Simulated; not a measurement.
# Mo2P2, a composed functional: a self-consistent calculation at fixed positions

Program: an electronic-structure code (development build), plane waves with its own PAW datasets. The cell is disordered. It was generated, and needn't be a real material.

## Input

Lengths are in Å, energies in eV and positions fractional. Keys for the starting density, mixing and convergence are left out.

```yaml
crystal:
  lattice:
    - [4.089839, -0.31868, 0.416098]
    - [0.148344, 4.120268, 0.437635]
    - [-0.095628, 0.049081, 3.534855]
  atoms:
    - { symbol: Mo, position: [0.472747, 0.104244, 0.589253] }
    - { symbol: Mo, position: [0.86982, 0.598339, 0.776499] }
    - { symbol: P, position: [0.998008, 0.112644, 0.203521] }
    - { symbol: P, position: [0.320125, 0.62144, 0.238464] }
kpoints:
  mp_grid: { grid: [5, 5, 5], shift: [0.5, 0.0, 0.5] }
magnetization:
  spin_polarized: false
scf:
  occupations: { method: fermi_dirac }
  lower_state_search: "off"
hamiltonian:
  pseudopotentials: { kind: paw }
  xc: { exchange: r2scan, correlation: pbe }
basis:
  ecutwfc: 500
```

## Result

- Free energy: -11451.7903 eV per cell, -2862.9476 eV per atom (its zero depends on the PAW datasets)
- Energy extrapolated to zero smearing: -11451.7387 eV per cell
- Valence electrons: 38
- k-points at the start of the run: 63
- Spin: not polarised

Electrons near each atom are the smooth valence density's integral over a sphere (radii in Å: Mo 1.40, P 1.39). The spheres may overlap, only waves up to 11 Å⁻¹ are summed, and the values aren't ionic charges.

| Atom | Electrons |
|---|---|
| Mo 1 | 12.82 |
| Mo 2 | 12.74 |
| P 3 | 5.03 |
| P 4 | 5.01 |

Long-wave Fourier components of the smooth valence density, as its integral over the cell times exp(-iG·r), in electrons:

| h k l | d, Å | Re | Im |
|---|---|---|---|
| 0 1 0 | 4.114 | -0.12 | -0.19 |
| 1 0 0 | 4.109 | -1.35 | 3.01 |
| 0 0 1 | 3.501 | -5.29 | 8.94 |
| 1 -1 0 | 2.967 | -5.48 | -10.3 |
| 1 1 0 | 2.851 | -10.9 | 1.53 |
| 0 1 1 | 2.841 | -7.44 | 1.43 |
| 1 0 1 | 2.773 | 1.41 | 2.18 |
| 1 0 -1 | 2.569 | 11.6 | 1.25 |
| 0 1 -1 | 2.520 | -3.44 | 6.19 |
| 1 1 1 | 2.377 | 3.12 | -12.3 |
| 1 -1 -1 | 2.299 | -5.53 | 5.76 |
| 1 -1 1 | 2.229 | 11.1 | -0.26 |
| 1 1 -1 | 2.076 | 3.16 | 5.22 |
| 0 2 0 | 2.057 | 2.71 | -9.41 |

This state isn't known to be the ground state.
